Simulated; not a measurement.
# Cr2F6, r2SCAN: a self-consistent calculation at fixed positions

Program: an electronic-structure code (development build), plane waves with its own PAW datasets. The cell matches entry 2102655 of the Crystallography Open Database, at 1.000 times its volume per atom.

## Input

Lengths are in Å, energies in eV and positions fractional. Keys for the starting density, mixing and convergence are left out.

```yaml
crystal:
  lattice:
    - [2.39325604, 1.38174782, 4.4128021]
    - [-2.39325604, 1.38174782, 4.4128021]
    - [0.0, -2.76349565, 4.4128021]
  atoms:
    - { symbol: Cr, position: [0.0, 0.0, 0.0], spin: 3.0 }
    - { symbol: Cr, position: [0.5, 0.5, 0.5], spin: -3.0 }
    - { symbol: F, position: [0.8919, 0.6081, 0.25] }
    - { symbol: F, position: [0.25, 0.8919, 0.6081] }
    - { symbol: F, position: [0.6081, 0.25, 0.8919] }
    - { symbol: F, position: [0.1081, 0.3919, 0.75] }
    - { symbol: F, position: [0.75, 0.1081, 0.3919] }
    - { symbol: F, position: [0.3919, 0.75, 0.1081] }
kpoints:
  mp_grid: { grid: [5, 5, 5], shift: [0.0, 0.0, 0.0] }
magnetization:
  spin_polarized: true
scf:
  occupations: { method: fermi_dirac }
hamiltonian:
  pseudopotentials: { kind: paw }
  xc: r2scan
basis:
  ecutwfc: 500
```

## Result

- Free energy: -11631.3497 eV per cell, -1453.9187 eV per atom (its zero depends on the PAW datasets)
- Energy extrapolated to zero smearing: -11631.3497 eV per cell
- Valence electrons: 70
- k-points at the start of the run: 23
- Spin: collinear
- Total spin moment of the cell: about 0.0 μB

Electrons near each atom are the smooth valence density's integral over a sphere (radii in Å: Cr 1.40, F 0.96). The spheres may overlap, only waves up to 11 Å⁻¹ are summed, and the values aren't ionic charges. The spin moments are the program's own, from other spheres that don't overlap.

| Atom | Electrons | Spin moment, μB |
|---|---|---|
| Cr 1 | 14.37 | 2.36 |
| Cr 2 | 14.37 | -2.36 |
| F 3 | 6.80 | 0.00 |
| F 4 | 6.80 | 0.00 |
| F 5 | 6.80 | 0.00 |
| F 6 | 6.80 | 0.00 |
| F 7 | 6.80 | 0.00 |
| F 8 | 6.80 | 0.00 |

Long-wave Fourier components of the smooth valence density, as its integral over the cell times exp(-iG·r), in electrons:

| h k l | d, Å | Re | Im |
|---|---|---|---|
| 1 0 1 | 3.513 | 23.0 | 0.00 |
| 0 1 1 | 3.513 | 23.0 | 0.00 |
| 1 1 0 | 3.513 | 23.0 | 0.00 |
| 1 1 2 | 2.586 | 14.0 | 0.00 |
| 2 1 1 | 2.586 | 14.0 | 0.00 |
| 1 2 1 | 2.586 | 14.0 | 0.00 |
| 1 -1 0 | 2.393 | 1.83 | 0.00 |
| 0 1 -1 | 2.393 | 1.83 | 0.00 |
| 1 0 -1 | 2.393 | 1.83 | 0.00 |
| 2 2 2 | 2.206 | -11.9 | 0.00 |
| 2 0 1 | 2.104 | 21.4 | 0.00 |
| 1 0 2 | 2.104 | -21.4 | 0.00 |
| 0 1 2 | 2.104 | 21.4 | 0.00 |
| 0 2 1 | 2.104 | -21.4 | 0.00 |

This state isn't known to be the ground state.
